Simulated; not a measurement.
# H2Br2, PBE: a self-consistent calculation at fixed positions

Program: an electronic-structure code (development build), plane waves with its own PAW datasets. The cell is strained, with displaced atoms. It was generated, and needn't be a real material.

## Input

Lengths are in Å, energies in eV and positions fractional. Keys for the starting density, mixing and convergence are left out.

```yaml
crystal:
  lattice:
    - [-2.640248, -0.068931, 3.024283]
    - [-0.069453, -5.617257, 0.064728]
    - [2.645127, -0.001631, 3.028621]
  atoms:
    - { symbol: H, position: [0.9266, 0.821033, 0.071759] }
    - { symbol: H, position: [0.078021, 0.320901, 0.932286] }
    - { symbol: Br, position: [0.74172, 0.997867, 0.248504] }
    - { symbol: Br, position: [0.253168, 0.500926, 0.746597] }
kpoints:
  mp_grid: { grid: [5, 3, 5], shift: [0.0, 0.0, 0.5] }
magnetization:
  spin_polarized: false
scf:
  occupations: { method: fermi_dirac }
  lower_state_search: "off"
hamiltonian:
  pseudopotentials: { kind: paw }
  xc: pbe
basis:
  ecutwfc: 420
```

## Result

- Free energy: -5598.9049 eV per cell, -1399.7262 eV per atom (its zero depends on the PAW datasets)
- Energy extrapolated to zero smearing: -5598.9049 eV per cell
- Valence electrons: 16
- k-points at the start of the run: 38
- Spin: not polarised

Electrons near each atom are the smooth valence density's integral over a sphere (radii in Å: H 0.66, Br 1.40). The spheres may overlap, only waves up to 11 Å⁻¹ are summed, and the values aren't ionic charges.

| Atom | Electrons |
|---|---|
| H 1 | 0.76 |
| H 2 | 0.71 |
| Br 3 | 6.27 |
| Br 4 | 6.22 |

Long-wave Fourier components of the smooth valence density, as its integral over the cell times exp(-iG·r), in electrons:

| h k l | d, Å | Re | Im |
|---|---|---|---|
| 0 1 0 | 5.615 | 0.00 | 0.11 |
| 0 0 1 | 3.984 | 1.25 | -0.02 |
| 1 0 0 | 3.976 | 0.97 | 0.00 |
| 1 1 0 | 3.299 | -0.67 | 6.94 |
| 0 1 -1 | 3.255 | -0.44 | 6.78 |
| 0 1 1 | 3.244 | 0.64 | -6.74 |
| 1 -1 0 | 3.194 | 0.47 | 6.59 |
| 1 0 1 | 3.026 | 6.71 | 0.14 |
| 0 2 0 | 2.807 | 4.44 | 0.99 |
| 1 1 1 | 2.690 | -0.03 | 0.20 |
| 1 0 -1 | 2.642 | -3.81 | 0.00 |
| 1 -1 1 | 2.638 | 0.04 | 0.09 |
| 1 1 -1 | 2.414 | -0.52 | 0.24 |
| 1 -1 -1 | 2.368 | 0.50 | 0.29 |

This state isn't known to be the ground state.
